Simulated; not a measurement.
# Sr2MoMgO6, r2SCAN: a self-consistent calculation at fixed positions

Program: an electronic-structure code (development build), plane waves with its own PAW datasets. The cell matches entry 4001302 of the Crystallography Open Database, at 0.975 times its volume per atom.

## Input

Lengths are in Å, energies in eV and positions fractional. Keys for the starting density, mixing and convergence are left out.

```yaml
crystal:
  lattice:
    - [0.000367, 5.518957, 0.0]
    - [5.519492, 0.0, 0.0]
    - [2.758031, 2.758844, -3.92603]
  atoms:
    - { symbol: Sr, position: [0.2477, 0.7505, 0.5028] }
    - { symbol: Sr, position: [0.7523, 0.2495, 0.4972] }
    - { symbol: Mo, position: [0.0, 0.0, 0.0] }
    - { symbol: Mg, position: [0.5, 0.5, 0.0] }
    - { symbol: O, position: [0.25133, 0.23293, 0.51034] }
    - { symbol: O, position: [0.74867, 0.76707, 0.48966] }
    - { symbol: O, position: [0.20984, 0.26875, 0.009] }
    - { symbol: O, position: [0.79016, 0.73125, 0.991] }
    - { symbol: O, position: [0.27428, 0.78411, 0.98446] }
    - { symbol: O, position: [0.72572, 0.21589, 0.01554] }
kpoints:
  mp_grid: { grid: [4, 4, 5], shift: [0.5, 0.5, 0.0] }
magnetization:
  spin_polarized: false
scf:
  occupations: { method: methfessel_paxton, width: 0.028 }
  lower_state_search: "off"
hamiltonian:
  pseudopotentials: { kind: paw }
  xc: r2scan
basis:
  ecutwfc: 500
```

## Result

- Free energy: -17428.8820 eV per cell, -1742.8882 eV per atom (its zero depends on the PAW datasets)
- Energy extrapolated to zero smearing: -17428.8820 eV per cell
- Valence electrons: 80
- k-points at the start of the run: 40
- Spin: not polarised

Electrons near each atom are the smooth valence density's integral over a sphere (radii in Å: Sr 1.40, Mo 1.40, Mg 1.40, O 0.95). The spheres may overlap, only waves up to 11 Å⁻¹ are summed, and the values aren't ionic charges.

| Atom | Electrons |
|---|---|
| Sr 1 | 8.05 |
| Sr 2 | 8.05 |
| Mo 3 | 13.75 |
| Mg 4 | 10.14 |
| O 5 | 5.78 |
| O 6 | 5.78 |
| O 7 | 5.79 |
| O 8 | 5.79 |
| O 9 | 5.79 |
| O 10 | 5.79 |

Long-wave Fourier components of the smooth valence density, as the integral over the cell of the density times exp(-iG·r), in electrons:

| h k l | d, Å | Re | Im |
|---|---|---|---|
| 0 1 0 | 4.516 | 4.11 | 0.00 |
| 1 0 0 | 4.516 | 3.03 | 0.00 |
| 1 0 1 | 4.515 | 4.22 | 0.00 |
| 0 1 1 | 4.514 | 0.50 | 0.00 |
| 0 0 1 | 3.926 | 15.4 | 0.00 |
| 1 1 1 | 3.903 | 15.1 | 0.00 |
| 1 -1 0 | 3.903 | 14.7 | 0.00 |
| 1 1 0 | 2.768 | 13.0 | 0.00 |
| 1 -1 1 | 2.768 | 13.3 | 0.00 |
| 1 -1 -1 | 2.768 | 12.7 | 0.00 |
| 1 1 2 | 2.767 | 13.3 | 0.00 |
| 0 2 1 | 2.760 | 14.2 | 0.00 |
| 2 0 1 | 2.760 | 14.4 | 0.00 |
| 0 1 -1 | 2.365 | -0.12 | 0.00 |

This state isn't known to be the ground state.
